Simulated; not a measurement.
# Nb6In2, PBE: a self-consistent calculation at fixed positions

Program: an electronic-structure code (development build), plane waves with its own PAW datasets. The cell is strained, with displaced atoms. It was generated, and needn't be a real material.

## Input

Lengths are in Å, energies in eV and positions fractional. Keys for the starting density, mixing and convergence are left out.

```yaml
crystal:
  lattice:
    - [5.263974, 0.047412, -0.041285]
    - [0.047412, 5.239974, -0.013792]
    - [-0.041285, -0.013792, 5.269807]
  atoms:
    - { symbol: Nb, position: [0.255178, 0.006859, 0.468447] }
    - { symbol: Nb, position: [0.524133, 0.764088, 0.988898] }
    - { symbol: Nb, position: [0.750225, 0.016677, 0.493586] }
    - { symbol: Nb, position: [0.493924, 0.253383, 0.016228] }
    - { symbol: Nb, position: [0.01594, 0.518588, 0.767725] }
    - { symbol: Nb, position: [0.087519, 0.507633, 0.232526] }
    - { symbol: In, position: [0.947663, 0.017067, 0.033459] }
    - { symbol: In, position: [0.493544, 0.443332, 0.509862] }
kpoints:
  mp_grid: { grid: [4, 4, 4], shift: [0.5, 0.5, 0.0] }
magnetization:
  spin_polarized: false
scf:
  occupations: { method: fermi_dirac }
  lower_state_search: "off"
hamiltonian:
  pseudopotentials: { kind: paw }
  xc: pbe
basis:
  ecutwfc: 420
```

## Result

- Free energy: -38506.4966 eV per cell, -4813.3121 eV per atom (its zero depends on the PAW datasets)
- Energy extrapolated to zero smearing: -38506.3526 eV per cell
- Valence electrons: 104
- k-points at the start of the run: 32
- Spin: not polarised

Electrons near each atom are the smooth valence density's integral over a sphere (radii in Å: Nb 1.40, In 1.40). The spheres may overlap, only waves up to 11 Å⁻¹ are summed, and the values aren't ionic charges.

| Atom | Electrons |
|---|---|
| Nb 1 | 11.55 |
| Nb 2 | 11.50 |
| Nb 3 | 11.56 |
| Nb 4 | 11.64 |
| Nb 5 | 11.45 |
| Nb 6 | 11.66 |
| In 7 | 12.01 |
| In 8 | 12.03 |

Long-wave Fourier components of the smooth valence density, as its integral over the cell times exp(-iG·r), in electrons:

| h k l | d, Å | Re | Im |
|---|---|---|---|
| 0 0 1 | 5.269 | 2.23 | -4.41 |
| 1 0 0 | 5.263 | -2.35 | -2.29 |
| 0 1 0 | 5.239 | 1.33 | -4.74 |
| 1 0 -1 | 3.753 | 6.99 | 4.23 |
| 1 1 0 | 3.747 | -0.07 | 12.3 |
| 0 1 -1 | 3.725 | 1.36 | 7.83 |
| 0 1 1 | 3.706 | -2.93 | -0.67 |
| 1 0 1 | 3.695 | -1.77 | 2.57 |
| 1 -1 0 | 3.680 | 1.14 | 4.83 |
| 1 1 -1 | 3.075 | -5.90 | 1.59 |
| 1 1 1 | 3.033 | -0.46 | -2.76 |
| 1 -1 -1 | 3.028 | -2.41 | 7.66 |
| 1 -1 1 | 3.007 | 1.54 | 3.97 |
| 0 0 2 | 2.635 | 24.0 | -1.18 |

This state isn't known to be the ground state.
